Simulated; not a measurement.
# AuSi2Co2, HSE06: a self-consistent calculation at fixed positions

Program: an electronic-structure code (development build), plane waves with its own PAW datasets. The cell is a known structure type with other elements put in, at an estimated volume. It was generated, and needn't be a real material.

## Input

Lengths are in Å, energies in eV and positions fractional. Keys for the starting density, mixing and convergence are left out.

```yaml
crystal:
  lattice:
    - [0.0, 3.831693, 0.0]
    - [3.831693, 0.0, 0.0]
    - [1.915846, 1.915846, -4.806304]
  atoms:
    - { symbol: Au, position: [0.0, 0.0, 0.0] }
    - { symbol: Si, position: [0.38, 0.38, 0.24] }
    - { symbol: Si, position: [0.62, 0.62, 0.76] }
    - { symbol: Co, position: [0.75, 0.25, 0.5] }
    - { symbol: Co, position: [0.25, 0.75, 0.5] }
kpoints:
  mp_grid: { grid: [3, 3, 2], shift: [0, 0, 0] }
magnetization:
  spin_polarized: false
scf:
  occupations: { method: fermi_dirac, width: 0.0279 }
hamiltonian:
  pseudopotentials: { kind: paw }
  xc: hse06
basis:
  ecutwfc: 420
```

## Result

The hybrid ran on the mesh above. Its free energy and density were then corrected to a 5×5×4 mesh, by adding the change that a PBE run showed between the two meshes.

- Free energy: -24672.2582 eV per cell, -4934.4516 eV per atom (its zero depends on the PAW datasets)
- Valence electrons: 61
- k-points at the start of the run: 8
- Spin: not polarised

Electrons near each atom are the smooth valence density's integral over a sphere (radii in Å: Au 1.40, Si 1.40, Co 1.39). The spheres may overlap, only waves up to 11 Å⁻¹ are summed, and the values aren't ionic charges.

| Atom | Electrons |
|---|---|
| Au 1 | 17.78 |
| Si 2 | 3.73 |
| Si 3 | 3.73 |
| Co 4 | 17.12 |
| Co 5 | 17.12 |

Long-wave Fourier components of the smooth valence density, as its integral over the cell times exp(-iG·r), in electrons:

| h k l | d, Å | Re | Im |
|---|---|---|---|
| 0 0 1 | 4.806 | -14.2 | 0.00 |
| 0 1 0 | 3.559 | 11.1 | 0.00 |
| 0 1 1 | 3.559 | 11.0 | 0.00 |
| 1 0 0 | 3.559 | 11.1 | 0.00 |
| 1 0 1 | 3.559 | 11.0 | 0.00 |
| 1 -1 0 | 2.709 | -11.8 | 0.00 |
| 1 1 1 | 2.709 | -11.8 | 0.00 |
| 0 1 2 | 2.458 | 10.1 | 0.00 |
| 1 0 2 | 2.458 | 10.1 | 0.00 |
| 0 1 -1 | 2.458 | 10.1 | 0.00 |
| 1 0 -1 | 2.458 | 10.1 | 0.00 |
| 0 0 2 | 2.403 | 30.7 | 0.00 |
| 1 -1 1 | 2.360 | 30.9 | 0.00 |
| 1 -1 -1 | 2.360 | 30.9 | 0.00 |

This state isn't known to be the ground state.
